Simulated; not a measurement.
# O3LaV, HSE06: a self-consistent calculation at fixed positions

Program: an electronic-structure code (development build), plane waves with its own PAW datasets. The cell matches entry 4124856 of the Crystallography Open Database, at 1.039 times its volume per atom.

## Input

Lengths are in Å, energies in eV and positions fractional. Keys for the starting density, mixing and convergence are left out.

```yaml
crystal:
  lattice:
    - [3.960034, 0.0, 0.0]
    - [0.0, 3.960034, 0.0]
    - [0.0, 0.0, 3.960034]
  atoms:
    - { symbol: O, position: [0.5, 0.5, 0.0], spin: 0.0 }
    - { symbol: O, position: [0.0, 0.5, 0.5], spin: 0.0 }
    - { symbol: O, position: [0.5, 0.0, 0.5], spin: 0.0 }
    - { symbol: La, position: [0.0, 0.0, 0.0], spin: 0.0 }
    - { symbol: V, position: [0.5, 0.5, 0.5], spin: 2.0 }
kpoints:
  mp_grid: { grid: [5, 5, 5], shift: [0, 0, 0] }
magnetization:
  spin_polarized: true
scf:
  occupations: { method: fermi_dirac }
hamiltonian:
  pseudopotentials: { kind: paw }
  xc: hse06
basis:
  ecutwfc: 420
```

## Result

- Free energy: -10875.1509 eV per cell, -2175.0302 eV per atom (its zero depends on the PAW datasets)
- Energy extrapolated to zero smearing: -10875.1506 eV per cell
- Valence electrons: 42
- k-points at the start of the run: 10
- Spin: collinear
- Total spin moment of the cell: about 2.0 μB

Electrons near each atom are the smooth valence density's integral over a sphere (radii in Å: O 0.95, La 1.40, V 1.40). The spheres may overlap, only waves up to 11 Å⁻¹ are summed, and the values aren't ionic charges. The spin moments are the program's own, from other spheres that don't overlap.

| Atom | Electrons | Spin moment, μB |
|---|---|---|
| O 1 | 5.76 | 0.02 |
| O 2 | 5.76 | 0.02 |
| O 3 | 5.76 | 0.02 |
| La 4 | 7.98 | 0.02 |
| V 5 | 13.07 | 1.50 |

Long-wave Fourier components of the smooth valence density, as the integral over the cell of the density times exp(-iG·r), in electrons:

| h k l | d, Å | Re | Im |
|---|---|---|---|
| 0 0 1 | 3.960 | -9.15 | 0.00 |
| 0 1 0 | 3.960 | -9.15 | 0.00 |
| 1 0 0 | 3.960 | -9.15 | 0.00 |
| 0 1 1 | 2.800 | 7.04 | 0.00 |
| 0 1 -1 | 2.800 | 6.94 | 0.00 |
| 1 0 1 | 2.800 | 6.94 | 0.00 |
| 1 0 -1 | 2.800 | 7.04 | 0.00 |
| 1 1 0 | 2.800 | 6.94 | 0.00 |
| 1 -1 0 | 2.800 | 7.04 | 0.00 |
| 1 1 1 | 2.286 | 6.47 | 0.00 |
| 1 1 -1 | 2.286 | 6.47 | 0.00 |
| 1 -1 1 | 2.286 | 6.47 | 0.00 |
| 1 -1 -1 | 2.286 | 6.38 | 0.00 |
| 0 0 2 | 1.980 | 16.0 | 0.00 |

This state isn't known to be the ground state. A hybrid can settle in a wrong state on a partly filled d or f shell, so these values are doubtful.
